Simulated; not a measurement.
# Cs2Ag6Se4, PBE: a self-consistent calculation at fixed positions

Program: an electronic-structure code (development build), plane waves with its own PAW datasets. The cell is strained, with displaced atoms. It was generated, and needn't be a real material.

## Input

Lengths are in Å, energies in eV and positions fractional. Keys for the starting density, mixing and convergence are left out.

```yaml
crystal:
  lattice:
    - [-0.024013, 4.423148, 0.00173]
    - [8.371381, -2.256836, 0.013888]
    - [3.477743, -0.022182, -8.42228]
  atoms:
    - { symbol: Cs, position: [0.125035, 0.262262, 0.957862] }
    - { symbol: Cs, position: [0.852348, 0.724663, 0.04433] }
    - { symbol: Ag, position: [0.601423, 0.182794, 0.361871] }
    - { symbol: Ag, position: [0.418604, 0.828606, 0.625541] }
    - { symbol: Se, position: [0.490089, 0.046623, 0.766443] }
    - { symbol: Se, position: [0.484031, 0.957091, 0.230175] }
    - { symbol: Ag, position: [0.06035, 0.119723, 0.595895] }
    - { symbol: Ag, position: [0.946999, 0.880274, 0.404744] }
    - { symbol: Se, position: [0.214299, 0.391484, 0.322488] }
    - { symbol: Se, position: [0.807398, 0.605842, 0.689373] }
    - { symbol: Ag, position: [0.709445, 0.378086, 0.555213] }
    - { symbol: Ag, position: [0.32523, 0.639974, 0.43763] }
kpoints:
  mp_grid: { grid: [4, 3, 2], shift: [0.0, 0.0, 0.5] }
magnetization:
  spin_polarized: false
scf:
  occupations: { method: fermi_dirac }
  lower_state_search: "off"
hamiltonian:
  pseudopotentials: { kind: paw }
  xc: pbe
basis:
  ecutwfc: 420
```

## Result

- Free energy: -78766.1543 eV per cell, -6563.8462 eV per atom (its zero depends on the PAW datasets)
- Energy extrapolated to zero smearing: -78766.1496 eV per cell
- Valence electrons: 196
- k-points at the start of the run: 12
- Spin: not polarised

Electrons near each atom are the smooth valence density's integral over a sphere (radii in Å: Cs 1.40, Ag 1.40, Se 1.40). The spheres may overlap, only waves up to 11 Å⁻¹ are summed, and the values aren't ionic charges.

| Atom | Electrons |
|---|---|
| Cs 1 | 6.71 |
| Cs 2 | 6.71 |
| Ag 3 | 18.05 |
| Ag 4 | 18.06 |
| Se 5 | 15.07 |
| Se 6 | 15.07 |
| Ag 7 | 18.10 |
| Ag 8 | 18.08 |
| Se 9 | 15.00 |
| Se 10 | 14.97 |
| Ag 11 | 18.03 |
| Ag 12 | 18.08 |

Long-wave Fourier components of the smooth valence density, as the integral over the cell of the density times exp(-iG·r), in electrons:

| h k l | d, Å | Re | Im |
|---|---|---|---|
| 0 0 1 | 8.428 | -81.4 | -1.23 |
| 0 1 0 | 7.732 | 21.2 | 0.20 |
| 0 1 1 | 7.228 | -3.56 | -0.91 |
| 0 1 -1 | 4.853 | 7.15 | -0.89 |
| 0 1 2 | 4.485 | -8.71 | -0.26 |
| 1 -1 0 | 4.263 | -20.3 | -2.12 |
| 1 0 0 | 4.242 | -19.7 | -0.03 |
| 0 0 2 | 4.214 | -3.52 | 1.40 |
| 0 2 1 | 4.165 | 28.6 | -0.41 |
| 1 -1 -1 | 3.977 | -11.9 | -1.22 |
| 1 0 1 | 3.957 | -9.24 | 2.58 |
| 0 2 0 | 3.866 | 0.10 | 0.41 |
| 1 -1 1 | 3.652 | 23.1 | -1.33 |
| 1 0 -1 | 3.641 | 15.7 | -2.86 |

This state isn't known to be the ground state.
